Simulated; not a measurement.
# Ni2P2Tm, a composed functional +U: a self-consistent calculation at fixed positions

Program: an electronic-structure code (development build), plane waves with its own PAW datasets. The cell matches entry 1538584 of the Crystallography Open Database, at 1.041 times its volume per atom.

## Input

Lengths are in Å, energies in eV and positions fractional. Keys for the starting density, mixing and convergence are left out.

```yaml
crystal:
  lattice:
    - [0.0, 3.874577, 0.0]
    - [3.874577, 0.0, 0.0]
    - [1.937289, 1.937289, -4.717802]
  atoms:
    - { symbol: Ni, position: [0.75, 0.25, 0.5] }
    - { symbol: Ni, position: [0.25, 0.75, 0.5] }
    - { symbol: P, position: [0.375, 0.375, 0.25] }
    - { symbol: P, position: [0.625, 0.625, 0.75] }
    - { symbol: Tm, position: [0.0, 0.0, 0.0] }
kpoints:
  mp_grid: { grid: [5, 5, 4], shift: [0.5, 0.5, 0.0] }
magnetization:
  spin_polarized: false
scf:
  occupations: { method: fermi_dirac }
hamiltonian:
  pseudopotentials: { kind: paw }
  xc: { exchange: { rpbe: 0.57, pbe: 0.43 }, correlation: pbesol }
  hubbard:
    projectors: atomic
    sites:
      - { species: Ni, l: d, u_eff: 1.81 }
      - { species: Tm, l: f, u_eff: 4.42 }
basis:
  ecutwfc: 420
```

## Result

- Free energy: -26148.4154 eV per cell, -5229.6831 eV per atom (its zero depends on the PAW datasets)
- Energy extrapolated to zero smearing: -26148.3375 eV per cell
- Valence electrons: 69
- k-points at the start of the run: 33
- Spin: not polarised

Electrons near each atom are the smooth valence density's integral over a sphere (radii in Å: Ni 1.38, P 1.39, Tm 1.40). The spheres may overlap, only waves up to 11 Å⁻¹ are summed, and the values aren't ionic charges.

| Atom | Electrons |
|---|---|
| Ni 1 | 18.21 |
| Ni 2 | 18.21 |
| P 3 | 4.98 |
| P 4 | 4.98 |
| Tm 5 | 21.04 |

Eigenvalues of the Hubbard occupation matrices (for one spin):

- Ni 1 3d: 0.91 0.91 0.92 0.93 0.94
- Ni 2 3d: 0.91 0.91 0.92 0.93 0.94
- Tm 5 4f: 0.37 0.99 0.99 0.99 1.00 1.00 1.00

Long-wave Fourier components of the smooth valence density, as its integral over the cell times exp(-iG·r), in electrons:

| h k l | d, Å | Re | Im |
|---|---|---|---|
| 0 0 1 | 4.718 | -12.6 | 0.00 |
| 0 1 0 | 3.584 | 13.9 | 0.00 |
| 0 1 1 | 3.584 | 13.9 | 0.00 |
| 1 0 0 | 3.584 | 13.9 | 0.00 |
| 1 0 1 | 3.584 | 13.9 | 0.00 |
| 1 1 1 | 2.740 | -8.36 | 0.00 |
| 1 -1 0 | 2.740 | -8.37 | 0.00 |
| 0 1 -1 | 2.442 | 15.2 | 0.00 |
| 1 0 -1 | 2.442 | 15.2 | 0.00 |
| 0 1 2 | 2.442 | 15.2 | 0.00 |
| 1 0 2 | 2.442 | 15.2 | 0.00 |
| 1 -1 1 | 2.369 | 37.4 | 0.00 |
| 1 -1 -1 | 2.369 | 37.4 | 0.00 |
| 1 1 0 | 2.369 | 37.4 | 0.00 |

This state isn't known to be the ground state.
